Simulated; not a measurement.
# Cd8Fe4, PBE +U: a self-consistent calculation at fixed positions

Program: an electronic-structure code (development build), plane waves with its own PAW datasets. The cell is a known structure type with other elements put in, at an estimated volume. It was generated, and needn't be a real material.

## Input

Lengths are in Å, energies in eV and positions fractional. Keys for the starting density, mixing and convergence are left out.

```yaml
crystal:
  lattice:
    - [5.516225, 0.0, 0.0]
    - [-2.758112, 4.777197, 0.0]
    - [0.0, 0.0, 8.975101]
  atoms:
    - { symbol: Cd, position: [0.83031, 0.66062, 0.25] }
    - { symbol: Cd, position: [0.16969, 0.83031, 0.75] }
    - { symbol: Cd, position: [0.33938, 0.16969, 0.25] }
    - { symbol: Cd, position: [0.16969, 0.33938, 0.75] }
    - { symbol: Cd, position: [0.83031, 0.16969, 0.25] }
    - { symbol: Cd, position: [0.66062, 0.83031, 0.75] }
    - { symbol: Cd, position: [0.0, 0.0, 0.0] }
    - { symbol: Cd, position: [0.0, 0.0, 0.5] }
    - { symbol: Fe, position: [0.3333, 0.6667, 0.06161] }
    - { symbol: Fe, position: [0.6666, 0.3333, 0.56161] }
    - { symbol: Fe, position: [0.3333, 0.6667, 0.43839] }
    - { symbol: Fe, position: [0.6667, 0.3334, 0.93839] }
kpoints:
  mp_grid: { grid: [4, 4, 2], shift: [0.0, 0.0, 0.0] }
magnetization:
  spin_polarized: false
scf:
  occupations: { method: fermi_dirac }
  lower_state_search: "off"
hamiltonian:
  pseudopotentials: { kind: paw }
  xc: pbe
  hubbard:
    projectors: all-electron-ortho-atomic
    sites: [{ species: Fe, l: d, u: 4.79, j: 0.86 }]
basis:
  ecutwfc: 420
```

## Result

- Free energy: -83933.2956 eV per cell, -6994.4413 eV per atom (its zero depends on the PAW datasets)
- Energy extrapolated to zero smearing: -83933.0820 eV per cell
- Valence electrons: 224
- k-points at the start of the run: 14
- Spin: not polarised

Electrons near each atom are the smooth valence density's integral over a sphere (radii in Å: Cd 1.40, Fe 1.40). The spheres may overlap, only waves up to 11 Å⁻¹ are summed, and the values aren't ionic charges.

| Atom | Electrons |
|---|---|
| Cd 1 | 18.90 |
| Cd 2 | 18.90 |
| Cd 3 | 18.90 |
| Cd 4 | 18.90 |
| Cd 5 | 18.90 |
| Cd 6 | 18.90 |
| Cd 7 | 18.89 |
| Cd 8 | 18.89 |
| Fe 9 | 14.97 |
| Fe 10 | 14.97 |
| Fe 11 | 14.97 |
| Fe 12 | 14.97 |

Eigenvalues of the Hubbard occupation matrices (for one spin):

- Fe 9 3d: 0.23 0.36 0.95 0.96 0.96
- Fe 10 3d: 0.26 0.34 0.96 0.96 0.97
- Fe 11 3d: 0.23 0.36 0.95 0.96 0.96
- Fe 12 3d: 0.26 0.34 0.96 0.96 0.97

Long-wave Fourier components of the smooth valence density, as its integral over the cell times exp(-iG·r), in electrons:

| h k l | d, Å | Re | Im |
|---|---|---|---|
| 1 0 0 | 4.777 | 20.6 | 0.01 |
| 0 1 0 | 4.777 | 20.6 | -0.01 |
| 1 -1 0 | 4.777 | 20.5 | 0.02 |
| 0 0 2 | 4.488 | -27.1 | 0.00 |
| 0 1 1 | 4.217 | -11.7 | 0.01 |
| 0 1 -1 | 4.217 | 11.7 | -0.01 |
| 1 0 1 | 4.217 | 11.7 | 0.01 |
| 1 0 -1 | 4.217 | -11.7 | -0.01 |
| 1 -1 1 | 4.217 | -11.7 | 0.00 |
| 1 -1 -1 | 4.217 | 11.7 | 0.00 |
| 1 0 2 | 3.271 | -1.00 | 0.01 |
| 1 0 -2 | 3.271 | -0.99 | 0.01 |
| 0 1 2 | 3.271 | -1.00 | -0.01 |
| 0 1 -2 | 3.271 | -0.99 | -0.01 |

A later search on this cell and these settings reached a state 11 meV per atom lower, so the state above isn't the ground state.
